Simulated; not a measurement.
# H2Al2Sr, PBE: a self-consistent calculation at fixed positions

Program: an electronic-structure code (development build), plane waves with its own PAW datasets. The cell matches entry 1521079 of the Crystallography Open Database, at 0.978 times its volume per atom.

## Input

Lengths are in Å, energies in eV and positions fractional. Keys for the starting density, mixing and convergence are left out.

```yaml
crystal:
  lattice:
    - [2.245942, 3.89008, 0.0]
    - [-2.245942, 3.89008, 0.0]
    - [0.0, 0.0, 4.686535]
  atoms:
    - { symbol: H, position: [0.3333, 0.3334, 0.0976] }
    - { symbol: H, position: [0.6667, 0.6666, 0.9024] }
    - { symbol: Al, position: [0.3333, 0.3334, 0.4589] }
    - { symbol: Al, position: [0.6667, 0.6666, 0.5411] }
    - { symbol: Sr, position: [0.0, 0.0, 0.0] }
kpoints:
  mp_grid: { grid: [5, 5, 4], shift: [0.0, 0.0, 0.5] }
magnetization:
  spin_polarized: false
scf:
  occupations: { method: fermi_dirac }
  lower_state_search: "off"
hamiltonian:
  pseudopotentials: { kind: paw }
  xc: pbe
basis:
  ecutwfc: 420
```

## Result

- Free energy: -4652.4483 eV per cell, -930.4897 eV per atom (its zero depends on the PAW datasets)
- Energy extrapolated to zero smearing: -4652.4411 eV per cell
- Valence electrons: 18
- k-points at the start of the run: 30
- Spin: not polarised

Electrons near each atom are the smooth valence density's integral over a sphere (radii in Å: H 0.66, Al 1.40, Sr 1.40). The spheres may overlap, only waves up to 11 Å⁻¹ are summed, and the values aren't ionic charges.

| Atom | Electrons |
|---|---|
| H 1 | 0.67 |
| H 2 | 0.67 |
| Al 3 | 2.24 |
| Al 4 | 2.24 |
| Sr 5 | 8.03 |

Long-wave Fourier components of the smooth valence density, as its integral over the cell times exp(-iG·r), in electrons:

| h k l | d, Å | Re | Im |
|---|---|---|---|
| 0 0 1 | 4.686 | 5.17 | 0.00 |
| 0 1 0 | 3.890 | 4.00 | 0.00 |
| 1 0 0 | 3.890 | 4.00 | 0.00 |
| 1 1 0 | 3.890 | 4.00 | 0.00 |
| 0 1 1 | 2.993 | 3.50 | 0.00 |
| 0 1 -1 | 2.993 | 5.46 | 0.00 |
| 1 0 1 | 2.993 | 3.50 | 0.00 |
| 1 0 -1 | 2.993 | 5.46 | 0.00 |
| 1 1 1 | 2.993 | 5.46 | 0.00 |
| 1 1 -1 | 2.993 | 3.50 | 0.00 |
| 0 0 2 | 2.343 | 3.85 | 0.00 |
| 1 2 0 | 2.246 | 3.95 | 0.00 |
| 1 -1 0 | 2.246 | 3.95 | 0.00 |
| 2 1 0 | 2.246 | 3.95 | 0.00 |

This state isn't known to be the ground state.
